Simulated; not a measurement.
# Al2H8Dy2, PBE: a self-consistent calculation at fixed positions

Program: an electronic-structure code (development build), plane waves with its own PAW datasets. The cell is a known structure type with other elements put in, then strained and with its atoms displaced. It was generated, and needn't be a real material.

## Input

Lengths are in Å, energies in eV and positions fractional. Keys for the starting density, mixing and convergence are left out.

```yaml
crystal:
  lattice:
    - [0.000601, 5.124962, 0.020884]
    - [5.178679, 0.000601, -0.038602]
    - [2.633255, 2.539186, -5.798627]
  atoms:
    - { symbol: Al, position: [0.481624, 0.508759, 0.979406] }
    - { symbol: Al, position: [0.238275, 0.733672, 0.5442] }
    - { symbol: H, position: [0.282315, 0.927393, 0.651442] }
    - { symbol: H, position: [0.640661, 0.258649, 0.182156] }
    - { symbol: H, position: [0.028406, 0.446047, 0.690984] }
    - { symbol: H, position: [0.186683, 0.574937, 0.134436] }
    - { symbol: H, position: [0.454648, 0.364169, 0.848273] }
    - { symbol: H, position: [0.102697, 0.985653, 0.33915] }
    - { symbol: H, position: [0.720088, 0.781647, 0.878169] }
    - { symbol: H, position: [0.501168, 0.667757, 0.381097] }
    - { symbol: Dy, position: [0.943903, 0.95264, 0.073692] }
    - { symbol: Dy, position: [0.778751, 0.273802, 0.496081] }
kpoints:
  mp_grid: { grid: [4, 4, 3], shift: [0.0, 0.0, 0.5] }
magnetization:
  spin_polarized: false
scf:
  occupations: { method: fermi_dirac }
  lower_state_search: "off"
hamiltonian:
  pseudopotentials: { kind: paw }
  xc: pbe
basis:
  ecutwfc: 420
```

## Result

- Free energy: -22405.9037 eV per cell, -1867.1586 eV per atom (its zero depends on the PAW datasets)
- Energy extrapolated to zero smearing: -22405.1448 eV per cell
- Valence electrons: 54
- k-points at the start of the run: 26
- Spin: not polarised

Electrons near each atom are the smooth valence density's integral over a sphere (radii in Å: Al 1.40, H 0.66, Dy 1.40). The spheres may overlap, only waves up to 11 Å⁻¹ are summed, and the values aren't ionic charges.

| Atom | Electrons |
|---|---|
| Al 1 | 2.53 |
| Al 2 | 2.58 |
| H 3 | 0.72 |
| H 4 | 0.64 |
| H 5 | 0.71 |
| H 6 | 0.71 |
| H 7 | 0.76 |
| H 8 | 0.66 |
| H 9 | 0.70 |
| H 10 | 0.73 |
| Dy 11 | 17.90 |
| Dy 12 | 17.87 |

Long-wave Fourier components of the smooth valence density, as its integral over the cell times exp(-iG·r), in electrons:

| h k l | d, Å | Re | Im |
|---|---|---|---|
| 0 0 1 | 5.789 | -1.62 | -7.38 |
| 0 1 1 | 4.754 | 15.0 | 10.8 |
| 0 1 0 | 4.701 | 10.5 | -8.89 |
| 1 0 0 | 4.700 | 15.9 | 18.7 |
| 1 0 1 | 4.672 | 11.8 | -15.4 |
| 1 1 1 | 3.643 | 0.21 | 7.30 |
| 1 -1 0 | 3.642 | -0.03 | 1.17 |
| 0 1 2 | 3.117 | 8.16 | -19.0 |
| 1 -1 -1 | 3.106 | 25.4 | 5.73 |
| 1 0 -1 | 3.095 | 5.02 | -1.90 |
| 1 1 2 | 3.090 | 26.3 | -7.02 |
| 1 1 0 | 3.077 | 24.3 | 3.76 |
| 0 1 -1 | 3.072 | 10.4 | 21.0 |
| 1 0 2 | 3.071 | 10.3 | 4.13 |

This state isn't known to be the ground state.
